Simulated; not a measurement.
# Mn2Sb2, r2SCAN +U: a self-consistent calculation at fixed positions

Program: an electronic-structure code (development build), plane waves with its own PAW datasets. The cell is a known structure type with other elements put in, at an estimated volume. It was generated, and needn't be a real material.

## Input

Lengths are in Å, energies in eV and positions fractional. Keys for the starting density, mixing and convergence are left out.

```yaml
crystal:
  lattice:
    - [5.54655004, 2.77327502, 2.77327502]
    - [2.77327502, 5.54655004, 2.77327502]
    - [2.77327502, 2.77327502, 5.54655004]
  atoms:
    - { symbol: Mn, position: [0.0, 0.0, 0.0], spin: 4.0 }
    - { symbol: Mn, position: [0.5, 0.5, 0.5], spin: 4.0 }
    - { symbol: Sb, position: [0.25, 0.25, 0.25] }
    - { symbol: Sb, position: [0.75, 0.75, 0.75] }
kpoints:
  mp_grid: { grid: [5, 5, 5], shift: [0.5, 0.5, 0.5] }
magnetization:
  spin_polarized: true
scf:
  occupations: { method: fermi_dirac }
hamiltonian:
  pseudopotentials: { kind: paw }
  xc: r2scan
  hubbard:
    projectors: all-electron-ortho-atomic
    sites: [{ species: Mn, l: d, u_eff: 6.4 }]
basis:
  ecutwfc: 500
```

## Result

- Free energy: -20803.6325 eV per cell, -5200.9081 eV per atom (its zero depends on the PAW datasets)
- Energy extrapolated to zero smearing: -20803.6085 eV per cell
- Valence electrons: 60
- k-points at the start of the run: 19
- Spin: collinear
- Total spin moment of the cell: about 8.5 μB

Electrons near each atom are the smooth valence density's integral over a sphere (radii in Å: Mn 1.40, Sb 1.40). The spheres may overlap, only waves up to 11 Å⁻¹ are summed, and the values aren't ionic charges. The spin moments are the program's own, from other spheres that don't overlap.

| Atom | Electrons | Spin moment, μB |
|---|---|---|
| Mn 1 | 14.02 | 4.53 |
| Mn 2 | 14.02 | 4.53 |
| Sb 3 | 13.34 | -0.28 |
| Sb 4 | 13.34 | -0.28 |

Long-wave Fourier components of the smooth valence density, as its integral over the cell times exp(-iG·r), in electrons:

| h k l | d, Å | Re | Im |
|---|---|---|---|
| 1 0 1 | 3.202 | 2.53 | 0.00 |
| 1 1 0 | 3.202 | 2.53 | 0.00 |
| 2 2 2 | 3.202 | 2.53 | 0.00 |
| 0 1 1 | 3.202 | 2.53 | 0.00 |
| 1 2 1 | 2.773 | 36.1 | 0.00 |
| 2 1 1 | 2.773 | 36.1 | 0.00 |
| 1 1 2 | 2.773 | 36.1 | 0.00 |
| 0 1 -1 | 1.961 | 26.1 | 0.00 |
| 2 3 3 | 1.961 | 26.1 | 0.00 |
| 3 2 3 | 1.961 | 26.1 | 0.00 |
| 3 3 2 | 1.961 | 26.1 | 0.00 |
| 1 0 -1 | 1.961 | 26.1 | 0.00 |
| 1 -1 0 | 1.961 | 26.1 | 0.00 |
| 2 3 1 | 1.672 | 3.17 | 0.00 |

This state isn't known to be the ground state.
